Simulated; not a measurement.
# O4SnAu2, a composed functional: a self-consistent calculation at fixed positions

Program: an electronic-structure code (development build), plane waves with its own PAW datasets. The cell is a known structure type with other elements put in, at an estimated volume. It was generated, and needn't be a real material.

## Input

Lengths are in Å, energies in eV and positions fractional. Keys for the starting density, mixing and convergence are left out.

```yaml
crystal:
  lattice:
    - [0.0, 3.7612, 0.0]
    - [3.7612, 0.0, 0.0]
    - [1.8806, 1.8806, -5.790182]
  atoms:
    - { symbol: O, position: [0.5, 0.0, 0.0] }
    - { symbol: O, position: [0.0, 0.5, 0.0] }
    - { symbol: Sn, position: [0.0, 0.0, 0.0] }
    - { symbol: Au, position: [0.3554, 0.3554, 0.2892] }
    - { symbol: Au, position: [0.6446, 0.6446, 0.7108] }
    - { symbol: O, position: [0.1619, 0.1619, 0.6762] }
    - { symbol: O, position: [0.8381, 0.8381, 0.3238] }
kpoints:
  mp_grid: { grid: [3, 3, 2], shift: [0, 0, 0] }
magnetization:
  spin_polarized: false
scf:
  occupations: { method: gaussian, width: 0.075 }
hamiltonian:
  pseudopotentials: { kind: paw }
  xc: { preset: r2scan0, exx: 0.196 }
basis:
  ecutwfc: 500
```

## Result

The hybrid ran on the mesh above. Its free energy and density were then corrected to a 5×5×3 mesh, by adding the change that an r2SCAN run showed between the two meshes.

- Free energy: -34620.9702 eV per cell, -4945.8529 eV per atom (its zero depends on the PAW datasets)
- Valence electrons: 76
- k-points at the start of the run: 8
- Spin: not polarised

Electrons near each atom are the smooth valence density's integral over a sphere (radii in Å: O 0.95, Sn 1.40, Au 1.40). The spheres may overlap, only waves up to 11 Å⁻¹ are summed, and the values aren't ionic charges.

| Atom | Electrons |
|---|---|
| O 1 | 5.95 |
| O 2 | 5.95 |
| Sn 3 | 14.23 |
| Au 4 | 17.56 |
| Au 5 | 17.56 |
| O 6 | 5.66 |
| O 7 | 5.66 |

Long-wave Fourier components of the smooth valence density, as its integral over the cell times exp(-iG·r), in electrons:

| h k l | d, Å | Re | Im |
|---|---|---|---|
| 0 0 1 | 5.790 | 9.79 | 0.00 |
| 0 1 0 | 3.577 | -2.04 | 0.00 |
| 0 1 1 | 3.577 | -2.05 | 0.00 |
| 1 0 0 | 3.577 | -2.04 | 0.00 |
| 1 0 1 | 3.577 | -2.05 | 0.00 |
| 0 0 2 | 2.895 | -8.66 | 0.00 |
| 0 1 2 | 2.694 | 18.6 | 0.00 |
| 0 1 -1 | 2.694 | 18.5 | 0.00 |
| 1 0 2 | 2.694 | 18.6 | 0.00 |
| 1 0 -1 | 2.694 | 18.5 | 0.00 |
| 1 1 1 | 2.660 | 28.0 | 0.00 |
| 1 -1 0 | 2.660 | 27.9 | 0.00 |
| 1 1 0 | 2.417 | -8.95 | 0.00 |
| 1 1 2 | 2.417 | -8.95 | 0.00 |

This state isn't known to be the ground state.
